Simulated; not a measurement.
# CsW, a composed functional +U: a self-consistent calculation at fixed positions

Program: an electronic-structure code (development build), plane waves with its own PAW datasets. The cell is a known structure type with other elements put in, at an estimated volume. It was generated, and needn't be a real material.

## Input

Lengths are in Å, energies in eV and positions fractional. Keys for the starting density, mixing and convergence are left out.

```yaml
crystal:
  lattice:
    - [0.0, 3.198877, 3.198877]
    - [3.198877, 0.0, 3.198877]
    - [3.198877, 3.198877, 0.0]
  atoms:
    - { symbol: Cs, position: [0.0, 0.0, 0.0] }
    - { symbol: W, position: [0.5, 0.5, 0.5] }
kpoints:
  mp_grid: { grid: [5, 5, 5], shift: [0.0, 0.0, 0.0] }
magnetization:
  spin_polarized: false
scf:
  occupations: { method: fermi_dirac }
  lower_state_search: "off"
hamiltonian:
  pseudopotentials: { kind: paw }
  xc: { exchange: { pbe: 0.45, b88: 0.55 }, correlation: pbe }
  hubbard:
    projectors: all-electron-ortho-atomic
    sites: [{ species: W, l: d, u_eff: 2.71 }]
basis:
  ecutwfc: 420
```

## Result

- Free energy: -16078.1986 eV per cell, -8039.0993 eV per atom (its zero depends on the PAW datasets)
- Energy extrapolated to zero smearing: -16078.1353 eV per cell
- Valence electrons: 23
- k-points at the start of the run: 10
- Spin: not polarised

Electrons near each atom are the smooth valence density's integral over a sphere (radii in Å: Cs 1.40, W 1.40). The spheres may overlap, only waves up to 11 Å⁻¹ are summed, and the values aren't ionic charges.

| Atom | Electrons |
|---|---|
| Cs 1 | 6.75 |
| W 2 | 12.12 |

Eigenvalues of the Hubbard occupation matrices (for one spin):

- W 2 5d: 0.06 0.06 0.85 0.85 0.85

Long-wave Fourier components of the smooth valence density, as its integral over the cell times exp(-iG·r), in electrons:

| h k l | d, Å | Re | Im |
|---|---|---|---|
| 0 0 1 | 3.694 | -4.81 | 0.00 |
| 0 1 0 | 3.694 | -4.81 | 0.00 |
| 1 0 0 | 3.694 | -4.81 | 0.00 |
| 1 1 1 | 3.694 | -4.81 | 0.00 |
| 0 1 1 | 3.199 | 11.0 | 0.00 |
| 1 0 1 | 3.199 | 11.0 | 0.00 |
| 1 1 0 | 3.199 | 11.0 | 0.00 |
| 0 1 -1 | 2.262 | 6.31 | 0.00 |
| 1 0 -1 | 2.262 | 6.31 | 0.00 |
| 1 1 2 | 2.262 | 6.31 | 0.00 |
| 1 -1 0 | 2.262 | 6.31 | 0.00 |
| 1 2 1 | 2.262 | 6.31 | 0.00 |
| 2 1 1 | 2.262 | 6.31 | 0.00 |
| 1 1 -1 | 1.929 | -3.18 | 0.00 |

This state isn't known to be the ground state.
